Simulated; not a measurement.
# Co2N3C2, a composed functional: a self-consistent calculation at fixed positions

Program: an electronic-structure code (development build), plane waves with its own PAW datasets. The cell is a crystal's, with a point defect. It was generated, and needn't be a real material.

## Input

Lengths are in Å, energies in eV and positions fractional. Keys for the starting density, mixing and convergence are left out.

```yaml
crystal:
  lattice:
    - [1.681986, 2.872991, -0.040049]
    - [-1.670833, 2.866552, -0.01906]
    - [-0.060362, -0.098142, 9.452209]
  atoms:
    - { symbol: Co, position: [0.007601, 0.994426, 0.499271] }
    - { symbol: Co, position: [0.994794, 0.002535, 0.003248] }
    - { symbol: "N", position: [0.369358, 0.320065, 0.888781] }
    - { symbol: "N", position: [0.640686, 0.69257, 0.119014] }
    - { symbol: "N", position: [0.33085, 0.345397, 0.625227] }
    - { symbol: C, position: [0.664865, 0.67414, 0.245561] }
    - { symbol: C, position: [0.327728, 0.340464, 0.763405] }
kpoints:
  mp_grid: { grid: [5, 5, 1], shift: [0, 0, 0] }
magnetization:
  spin_polarized: false
scf:
  occupations: { method: cold, width: 0.0211 }
hamiltonian:
  pseudopotentials: { kind: paw }
  xc: { exchange: pbesol, correlation: pbesol, exx: { coeff: 0.175 } }
basis:
  ecutwfc: 420
```

## Result

The hybrid ran on the mesh above. Its free energy and density were then corrected to a 6×6×2 mesh, by adding the change that a PBEsol run showed between the two meshes.

- Free energy: -11822.3773 eV per cell, -1688.9110 eV per atom (its zero depends on the PAW datasets)
- Valence electrons: 57
- k-points at the start of the run: 13
- Spin: not polarised

Electrons near each atom are the smooth valence density's integral over a sphere (radii in Å: Co 1.39, N 1.02, C 1.06). The spheres may overlap, only waves up to 11 Å⁻¹ are summed, and the values aren't ionic charges.

| Atom | Electrons |
|---|---|
| Co 1 | 15.97 |
| Co 2 | 16.37 |
| N 3 | 5.38 |
| N 4 | 5.34 |
| N 5 | 5.08 |
| C 6 | 4.30 |
| C 7 | 5.11 |

Long-wave Fourier components of the smooth valence density, as its integral over the cell times exp(-iG·r), in electrons:

| h k l | d, Å | Re | Im |
|---|---|---|---|
| 0 0 1 | 9.450 | 4.21 | 2.80 |
| 0 0 2 | 4.725 | 24.5 | -4.47 |
| 0 0 3 | 3.150 | -2.13 | 2.14 |
| 1 0 0 | 2.899 | 16.7 | -2.89 |
| 0 1 0 | 2.890 | 18.2 | -2.19 |
| 1 1 0 | 2.869 | 18.1 | 3.13 |
| 1 0 -1 | 2.789 | -10.7 | 4.08 |
| 0 1 1 | 2.764 | 8.35 | -0.71 |
| 0 1 -1 | 2.764 | -9.79 | 2.77 |
| 1 1 -1 | 2.761 | 7.89 | -0.39 |
| 1 0 1 | 2.756 | 6.38 | 1.54 |
| 1 1 1 | 2.730 | -10.2 | -2.01 |
| 1 0 -2 | 2.495 | 21.7 | -1.14 |
| 1 1 -2 | 2.475 | 26.7 | -0.78 |

This state isn't known to be the ground state.
